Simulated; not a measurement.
# In3Ce3Pd3, PBE: a self-consistent calculation at fixed positions

Program: an electronic-structure code (development build), plane waves with its own PAW datasets. The cell is strained, with displaced atoms. It was generated, and needn't be a real material.

## Input

Lengths are in Å, energies in eV and positions fractional. Keys for the starting density, mixing and convergence are left out.

```yaml
crystal:
  lattice:
    - [3.924797, 6.904051, -0.081847]
    - [-3.853442, 6.862854, -0.029409]
    - [-0.027357, -0.033511, 4.104465]
  atoms:
    - { symbol: In, position: [0.276391, 0.751513, 0.511234] }
    - { symbol: In, position: [0.784175, 0.97855, 0.500973] }
    - { symbol: In, position: [0.995492, 0.247438, 0.508717] }
    - { symbol: Ce, position: [0.593632, 0.432799, 0.979518] }
    - { symbol: Ce, position: [0.413121, 0.002171, 0.988528] }
    - { symbol: Ce, position: [0.034875, 0.569844, 0.978831] }
    - { symbol: Pd, position: [0.284494, 0.35873, 0.528927] }
    - { symbol: Pd, position: [0.661268, 0.65782, 0.508619] }
    - { symbol: Pd, position: [0.000621, 0.02088, 0.997793] }
kpoints:
  mp_grid: { grid: [3, 3, 5], shift: [0.0, 0.5, 0.5] }
magnetization:
  spin_polarized: true
scf:
  occupations: { method: fermi_dirac }
hamiltonian:
  pseudopotentials: { kind: paw }
  xc: pbe
basis:
  ecutwfc: 420
```

## Result

- Free energy: -57444.7727 eV per cell, -6382.7525 eV per atom (its zero depends on the PAW datasets)
- Energy extrapolated to zero smearing: -57444.4313 eV per cell
- Valence electrons: 129
- k-points at the start of the run: 23
- Spin: collinear
- Total spin moment of the cell: about 2.3 μB

Electrons near each atom are the smooth valence density's integral over a sphere (radii in Å: In 1.40, Ce 1.40, Pd 1.40). The spheres may overlap, only waves up to 11 Å⁻¹ are summed, and the values aren't ionic charges. The spin moments are the program's own, from other spheres that don't overlap.

| Atom | Electrons | Spin moment, μB |
|---|---|---|
| In 1 | 11.56 | 0.00 |
| In 2 | 11.46 | 0.00 |
| In 3 | 11.59 | 0.00 |
| Ce 4 | 9.33 | 0.70 |
| Ce 5 | 9.28 | 0.79 |
| Ce 6 | 9.38 | 0.58 |
| Pd 7 | 17.36 | -0.02 |
| Pd 8 | 17.31 | -0.02 |
| Pd 9 | 17.33 | 0.00 |

Long-wave Fourier components of the smooth valence density, as its integral over the cell times exp(-iG·r), in electrons:

| h k l | d, Å | Re | Im |
|---|---|---|---|
| 1 1 0 | 6.883 | 5.45 | -6.92 |
| 1 0 0 | 6.801 | 9.38 | -3.72 |
| 0 1 0 | 6.742 | 0.66 | 0.42 |
| 0 0 1 | 4.104 | -21.8 | 7.13 |
| 2 1 0 | 3.970 | 22.8 | 6.17 |
| 1 2 0 | 3.934 | 23.8 | 5.18 |
| 1 -1 0 | 3.889 | 25.3 | 16.6 |
| 1 1 -1 | 3.550 | 14.0 | 2.34 |
| 1 0 -1 | 3.545 | 7.46 | 0.73 |
| 0 1 1 | 3.511 | 16.0 | -6.40 |
| 1 1 1 | 3.500 | 12.3 | -0.08 |
| 0 1 -1 | 3.500 | 13.7 | -1.18 |
| 1 0 1 | 3.484 | 11.9 | -0.37 |
| 2 2 0 | 3.441 | 1.72 | -10.9 |

This state isn't known to be the ground state. An open f shell has many self-consistent states, and a run often ends in a higher one.
